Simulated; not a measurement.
# Br8Pa2, r2SCAN: a self-consistent calculation at fixed positions

Program: an electronic-structure code (development build), plane waves with its own PAW datasets. The cell is strained, with displaced atoms. It was generated, and needn't be a real material.

## Input

Lengths are in Å, energies in eV and positions fractional. Keys for the starting density, mixing and convergence are left out.

```yaml
crystal:
  lattice:
    - [-4.426018, 4.434069, 3.989541]
    - [4.505287, -4.419022, 4.06076]
    - [4.4628, 4.455804, -3.972853]
  atoms:
    - { symbol: Br, position: [0.381483, 0.833924, 0.549325] }
    - { symbol: Br, position: [0.809992, 0.767786, 0.435995] }
    - { symbol: Br, position: [0.793037, 0.840853, 0.963138] }
    - { symbol: Br, position: [0.799362, 0.375895, 0.011869] }
    - { symbol: Br, position: [0.650767, 0.158298, 0.461905] }
    - { symbol: Br, position: [0.190644, 0.638851, 0.932147] }
    - { symbol: Br, position: [0.199649, 0.133494, 0.036904] }
    - { symbol: Br, position: [0.181136, 0.210572, 0.589675] }
    - { symbol: Pa, position: [0.154848, 0.870964, 0.272803] }
    - { symbol: Pa, position: [0.901527, 0.149161, 0.785228] }
kpoints:
  mp_grid: { grid: [3, 3, 3], shift: [0.5, 0.5, 0.0] }
magnetization:
  spin_polarized: false
scf:
  occupations: { method: fermi_dirac }
  lower_state_search: "off"
hamiltonian:
  pseudopotentials: { kind: paw }
  xc: r2scan
basis:
  ecutwfc: 500
```

## Result

- Free energy: -49669.8468 eV per cell, -4966.9847 eV per atom (its zero depends on the PAW datasets)
- Energy extrapolated to zero smearing: -49669.5880 eV per cell
- Valence electrons: 82
- k-points at the start of the run: 14
- Spin: not polarised

Electrons near each atom are the smooth valence density's integral over a sphere (radii in Å: Br 1.40, Pa 1.40). The spheres may overlap, only waves up to 11 Å⁻¹ are summed, and the values aren't ionic charges.

| Atom | Electrons |
|---|---|
| Br 1 | 6.38 |
| Br 2 | 6.16 |
| Br 3 | 6.23 |
| Br 4 | 6.27 |
| Br 5 | 6.27 |
| Br 6 | 6.18 |
| Br 7 | 6.36 |
| Br 8 | 6.23 |
| Pa 9 | 9.80 |
| Pa 10 | 9.86 |

Long-wave Fourier components of the smooth valence density, as its integral over the cell times exp(-iG·r), in electrons:

| h k l | d, Å | Re | Im |
|---|---|---|---|
| 0 0 1 | 6.339 | 1.68 | 3.05 |
| 1 -1 0 | 6.287 | -1.63 | -0.23 |
| 0 1 0 | 6.049 | 19.4 | 0.47 |
| 1 0 0 | 5.977 | 17.2 | -1.18 |
| 0 1 -1 | 5.956 | -20.5 | -0.95 |
| 1 0 -1 | 5.932 | 16.8 | -1.30 |
| 1 -1 -1 | 4.483 | 19.3 | 0.20 |
| 1 -1 1 | 4.445 | -16.5 | 1.61 |
| 1 1 -1 | 4.024 | 1.30 | -0.45 |
| 0 1 1 | 3.622 | 3.03 | -2.99 |
| 1 -2 0 | 3.598 | -0.15 | 0.92 |
| 1 0 1 | 3.596 | 3.55 | 3.05 |
| 1 -2 1 | 3.568 | 3.38 | 2.91 |
| 1 0 -2 | 3.566 | 2.34 | 0.40 |

This state isn't known to be the ground state.
